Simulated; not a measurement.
# Cs8Si4P8C, PBE: a self-consistent calculation at fixed positions

Program: an electronic-structure code (development build), plane waves with its own PAW datasets. The cell is a crystal's, with a point defect. It was generated, and needn't be a real material.

## Input

Lengths are in Å, energies in eV and positions fractional. Keys for the starting density, mixing and convergence are left out.

```yaml
crystal:
  lattice:
    - [-0.019867, 7.561778, 6.226485]
    - [6.821866, -3.813736, 3.130153]
    - [6.694313, 3.674188, -3.007389]
  atoms:
    - { symbol: Cs, position: [0.165119, 0.180125, 0.519786] }
    - { symbol: Cs, position: [0.661617, 0.712008, 0.007819] }
    - { symbol: Cs, position: [0.328192, 0.33746, 0.975076] }
    - { symbol: Cs, position: [0.831892, 0.826635, 0.490685] }
    - { symbol: Cs, position: [0.095565, 0.800575, 0.914291] }
    - { symbol: Cs, position: [0.591722, 0.276888, 0.450007] }
    - { symbol: Cs, position: [0.417662, 0.731665, 0.566788] }
    - { symbol: Cs, position: [0.930441, 0.226716, 0.059] }
    - { symbol: Si, position: [0.121633, 0.622516, 0.359458] }
    - { symbol: Si, position: [0.631825, 0.151108, 0.872323] }
    - { symbol: Si, position: [0.370487, 0.871259, 0.158385] }
    - { symbol: Si, position: [0.852448, 0.357311, 0.624911] }
    - { symbol: P, position: [0.172211, 0.891216, 0.276323] }
    - { symbol: P, position: [0.674281, 0.429406, 0.763914] }
    - { symbol: P, position: [0.316629, 0.612176, 0.244814] }
    - { symbol: P, position: [0.840598, 0.104754, 0.734509] }
    - { symbol: P, position: [0.077773, 0.517493, 0.665838] }
    - { symbol: P, position: [0.583133, 0.993685, 0.157991] }
    - { symbol: P, position: [0.430161, 0.988548, 0.825164] }
    - { symbol: P, position: [0.917046, 0.489225, 0.349118] }
    - { symbol: C, position: [0.370222, 0.725206, 0.064117] }
kpoints:
  mp_grid: { grid: [2, 3, 3], shift: [0.0, 0.0, 0.5] }
magnetization:
  spin_polarized: false
scf:
  occupations: { method: fermi_dirac }
  lower_state_search: "off"
hamiltonian:
  pseudopotentials: { kind: paw }
  xc: pbe
basis:
  ecutwfc: 420
```

## Result

- Free energy: -54205.3547 eV per cell, -2581.2074 eV per atom (its zero depends on the PAW datasets)
- Energy extrapolated to zero smearing: -54205.2614 eV per cell
- Valence electrons: 132
- k-points at the start of the run: 10
- Spin: not polarised

Electrons near each atom are the smooth valence density's integral over a sphere (radii in Å: Cs 1.40, Si 1.40, P 1.39, C 1.06). The spheres may overlap, only waves up to 11 Å⁻¹ are summed, and the values aren't ionic charges.

| Atom | Electrons |
|---|---|
| Cs 1 | 6.71 |
| Cs 2 | 6.74 |
| Cs 3 | 6.70 |
| Cs 4 | 6.70 |
| Cs 5 | 6.71 |
| Cs 6 | 6.72 |
| Cs 7 | 6.72 |
| Cs 8 | 6.71 |
| Si 9 | 4.14 |
| Si 10 | 3.68 |
| Si 11 | 4.85 |
| Si 12 | 4.05 |
| P 13 | 4.88 |
| P 14 | 4.72 |
| P 15 | 6.15 |
| P 16 | 4.84 |
| P 17 | 4.44 |
| P 18 | 4.70 |
| P 19 | 4.36 |
| P 20 | 4.76 |
| C 21 | 4.50 |

Long-wave Fourier components of the smooth valence density, as its integral over the cell times exp(-iG·r), in electrons:

| h k l | d, Å | Re | Im |
|---|---|---|---|
| 1 0 0 | 9.609 | -1.98 | -3.11 |
| 0 1 0 | 7.868 | 0.99 | 5.45 |
| 0 0 1 | 7.673 | 1.51 | 1.58 |
| 0 1 1 | 6.756 | 14.5 | 3.56 |
| 1 -1 0 | 6.630 | -14.1 | 5.71 |
| 1 0 1 | 6.517 | -15.9 | -2.38 |
| 1 1 0 | 5.659 | 6.66 | -3.88 |
| 1 0 -1 | 5.583 | -0.42 | -3.76 |
| 1 1 1 | 5.529 | 0.94 | -1.67 |
| 1 -1 -1 | 5.524 | -2.54 | 2.94 |
| 2 0 0 | 4.805 | -1.62 | 1.28 |
| 0 1 -1 | 4.748 | -3.04 | 3.30 |
| 1 -1 1 | 4.628 | 2.27 | 7.70 |
| 2 -1 0 | 4.428 | 3.94 | -0.42 |

This state isn't known to be the ground state.
